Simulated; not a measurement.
# P2Ga2Ba, PBE: a self-consistent calculation at fixed positions

Program: an electronic-structure code (development build), plane waves with its own PAW datasets. The cell is a known structure type with other elements put in, at an estimated volume. It was generated, and needn't be a real material.

## Input

Lengths are in Å, energies in eV and positions fractional. Keys for the starting density, mixing and convergence are left out.

```yaml
crystal:
  lattice:
    - [0.0, 4.091668, 0.0]
    - [4.091668, 0.0, 0.0]
    - [2.045834, 2.045834, -6.51805]
  atoms:
    - { symbol: P, position: [0.3523, 0.3523, 0.2954] }
    - { symbol: P, position: [0.6477, 0.6477, 0.7046] }
    - { symbol: Ga, position: [0.75, 0.25, 0.5] }
    - { symbol: Ga, position: [0.25, 0.75, 0.5] }
    - { symbol: Ba, position: [0.0, 0.0, 0.0] }
kpoints:
  mp_grid: { grid: [5, 5, 3], shift: [0.0, 0.0, 0.5] }
magnetization:
  spin_polarized: false
scf:
  occupations: { method: fermi_dirac, width: 0.0678 }
  lower_state_search: "off"
hamiltonian:
  pseudopotentials: { kind: paw }
  xc: pbe
basis:
  ecutwfc: 420
```

## Result

- Free energy: -15028.7202 eV per cell, -3005.7440 eV per atom (its zero depends on the PAW datasets)
- Energy extrapolated to zero smearing: -15028.6968 eV per cell
- Valence electrons: 46
- k-points at the start of the run: 24
- Spin: not polarised

Electrons near each atom are the smooth valence density's integral over a sphere (radii in Å: P 1.39, Ga 1.40, Ba 1.40). The spheres may overlap, only waves up to 11 Å⁻¹ are summed, and the values aren't ionic charges.

| Atom | Electrons |
|---|---|
| P 1 | 4.60 |
| P 2 | 4.60 |
| Ga 3 | 12.27 |
| Ga 4 | 12.27 |
| Ba 5 | 7.37 |

Long-wave Fourier components of the smooth valence density, as the integral over the cell of the density times exp(-iG·r), in electrons:

| h k l | d, Å | Re | Im |
|---|---|---|---|
| 0 0 1 | 6.518 | -18.3 | 0.00 |
| 0 1 0 | 3.904 | 1.62 | 0.00 |
| 0 1 1 | 3.904 | 1.63 | 0.00 |
| 1 0 0 | 3.904 | 1.62 | 0.00 |
| 1 0 1 | 3.904 | 1.63 | 0.00 |
| 0 0 2 | 3.259 | 19.3 | 0.00 |
| 0 1 2 | 2.979 | 6.69 | 0.00 |
| 0 1 -1 | 2.979 | 6.68 | 0.00 |
| 1 0 2 | 2.979 | 6.69 | 0.00 |
| 1 0 -1 | 2.979 | 6.68 | 0.00 |
| 1 1 1 | 2.893 | -11.4 | 0.00 |
| 1 -1 0 | 2.893 | -11.4 | 0.00 |
| 1 1 0 | 2.644 | 18.8 | 0.00 |
| 1 1 2 | 2.644 | 18.8 | 0.00 |

This state isn't known to be the ground state.
